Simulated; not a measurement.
# Ru2Hf2, a composed functional: a self-consistent calculation at fixed positions

Program: an electronic-structure code (development build), plane waves with its own PAW datasets. The cell is strained, with displaced atoms. It was generated, and needn't be a real material.

## Input

Lengths are in Å, energies in eV and positions fractional. Keys for the starting density, mixing and convergence are left out.

```yaml
crystal:
  lattice:
    - [6.785486, -0.005916, -0.287566]
    - [-0.002958, 3.237202, 0.00756]
    - [-0.143783, 0.00756, 3.151366]
  atoms:
    - { symbol: Ru, position: [0.24888, 0.510392, 0.523903] }
    - { symbol: Ru, position: [0.735347, 0.499132, 0.514001] }
    - { symbol: Hf, position: [0.006644, 0.01057, 0.003854] }
    - { symbol: Hf, position: [0.494884, 0.996618, 0.987049] }
kpoints:
  mp_grid: { grid: [3, 6, 6], shift: [0.5, 0.0, 0.5] }
magnetization:
  spin_polarized: false
scf:
  occupations: { method: fermi_dirac }
  lower_state_search: "off"
hamiltonian:
  pseudopotentials: { kind: paw }
  xc: { exchange: pbe, correlation: lyp }
basis:
  ecutwfc: 420
```

## Result

- Free energy: -43173.7532 eV per cell, -10793.4383 eV per atom (its zero depends on the PAW datasets)
- Energy extrapolated to zero smearing: -43173.7343 eV per cell
- Valence electrons: 84
- k-points at the start of the run: 54
- Spin: not polarised

Electrons near each atom are the smooth valence density's integral over a sphere (radii in Å: Ru 1.40, Hf 1.40). The spheres may overlap, only waves up to 11 Å⁻¹ are summed, and the values aren't ionic charges.

| Atom | Electrons |
|---|---|
| Ru 1 | 15.35 |
| Ru 2 | 15.25 |
| Hf 3 | 24.11 |
| Hf 4 | 24.21 |

Long-wave Fourier components of the smooth valence density, as its integral over the cell times exp(-iG·r), in electrons:

| h k l | d, Å | Re | Im |
|---|---|---|---|
| 1 0 0 | 6.765 | -1.24 | -1.80 |
| 2 0 0 | 3.383 | 16.0 | -2.50 |
| 0 1 0 | 3.237 | 15.7 | -0.20 |
| 0 0 1 | 3.142 | 15.8 | 3.45 |
| 1 0 -1 | 2.951 | 0.21 | 0.59 |
| 1 -1 0 | 2.922 | 0.11 | 0.25 |
| 1 1 0 | 2.918 | 1.39 | -2.72 |
| 1 0 1 | 2.759 | 1.37 | -3.03 |
| 2 0 -1 | 2.410 | 44.2 | 2.17 |
| 2 -1 0 | 2.341 | 43.1 | 2.25 |
| 2 1 0 | 2.337 | 42.8 | 0.09 |
| 0 1 1 | 2.260 | 41.2 | -1.90 |
| 3 0 0 | 2.255 | 1.70 | -2.79 |
| 0 1 -1 | 2.250 | 41.2 | -0.17 |

This state isn't known to be the ground state.
